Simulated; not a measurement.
# F6I2Sn4, r2SCAN: a self-consistent calculation at fixed positions

Program: an electronic-structure code (development build), plane waves with its own PAW datasets. The cell is disordered. It was generated, and needn't be a real material.

## Input

Lengths are in Å, energies in eV and positions fractional. Keys for the starting density, mixing and convergence are left out.

```yaml
crystal:
  lattice:
    - [5.365527, 0.851931, 0.224565]
    - [0.361951, 7.602064, 0.612172]
    - [-0.031406, -0.003998, 6.993097]
  atoms:
    - { symbol: F, position: [0.921802, 0.556519, 0.992282] }
    - { symbol: F, position: [0.467663, 0.489212, 0.293067] }
    - { symbol: F, position: [0.062367, 0.251882, 0.181883] }
    - { symbol: F, position: [0.281043, 0.082226, 0.448431] }
    - { symbol: I, position: [0.389277, 0.423137, 0.828267] }
    - { symbol: I, position: [0.627338, 0.73386, 0.551759] }
    - { symbol: F, position: [0.531781, 0.669388, 0.050882] }
    - { symbol: F, position: [0.908384, 0.416255, 0.715547] }
    - { symbol: Sn, position: [0.7419, 0.183191, 0.485241] }
    - { symbol: Sn, position: [0.117252, 0.810485, 0.275092] }
    - { symbol: Sn, position: [0.564748, 0.024255, 0.081772] }
    - { symbol: Sn, position: [0.077995, 0.864442, 0.792931] }
kpoints:
  mp_grid: { grid: [4, 3, 3], shift: [0.0, 0.0, 0.5] }
magnetization:
  spin_polarized: false
scf:
  occupations: { method: fermi_dirac }
  lower_state_search: "off"
hamiltonian:
  pseudopotentials: { kind: paw }
  xc: r2scan
basis:
  ecutwfc: 500
```

## Result

- Free energy: -44058.8313 eV per cell, -3671.5693 eV per atom (its zero depends on the PAW datasets)
- Energy extrapolated to zero smearing: -44058.7319 eV per cell
- Valence electrons: 132
- k-points at the start of the run: 19
- Spin: not polarised

Electrons near each atom are the smooth valence density's integral over a sphere (radii in Å: F 0.96, I 1.40, Sn 1.40). The spheres may overlap, only waves up to 11 Å⁻¹ are summed, and the values aren't ionic charges.

| Atom | Electrons |
|---|---|
| F 1 | 6.53 |
| F 2 | 6.58 |
| F 3 | 6.57 |
| F 4 | 6.63 |
| I 5 | 14.78 |
| I 6 | 14.95 |
| F 7 | 6.57 |
| F 8 | 6.57 |
| Sn 9 | 11.74 |
| Sn 10 | 11.82 |
| Sn 11 | 11.83 |
| Sn 12 | 11.86 |

Long-wave Fourier components of the smooth valence density, as the integral over the cell of the density times exp(-iG·r), in electrons:

| h k l | d, Å | Re | Im |
|---|---|---|---|
| 0 1 0 | 7.451 | -1.82 | 9.92 |
| 0 0 1 | 6.970 | -1.04 | 0.56 |
| 1 0 0 | 5.319 | -9.83 | 1.57 |
| 0 1 1 | 5.287 | -10.8 | -12.5 |
| 0 1 -1 | 4.913 | -8.73 | 15.9 |
| 1 1 0 | 4.819 | 8.57 | -0.83 |
| 1 0 1 | 4.272 | -2.16 | -7.84 |
| 1 0 -1 | 4.186 | 4.81 | -13.1 |
| 1 1 1 | 4.093 | -12.3 | 10.3 |
| 1 -1 0 | 3.964 | 6.20 | -1.82 |
| 1 1 -1 | 3.846 | -2.79 | 11.5 |
| 0 2 0 | 3.726 | -2.75 | 5.53 |
| 0 0 2 | 3.485 | 1.07 | 0.40 |
| 1 -1 -1 | 3.481 | -6.07 | -7.69 |

This state isn't known to be the ground state.
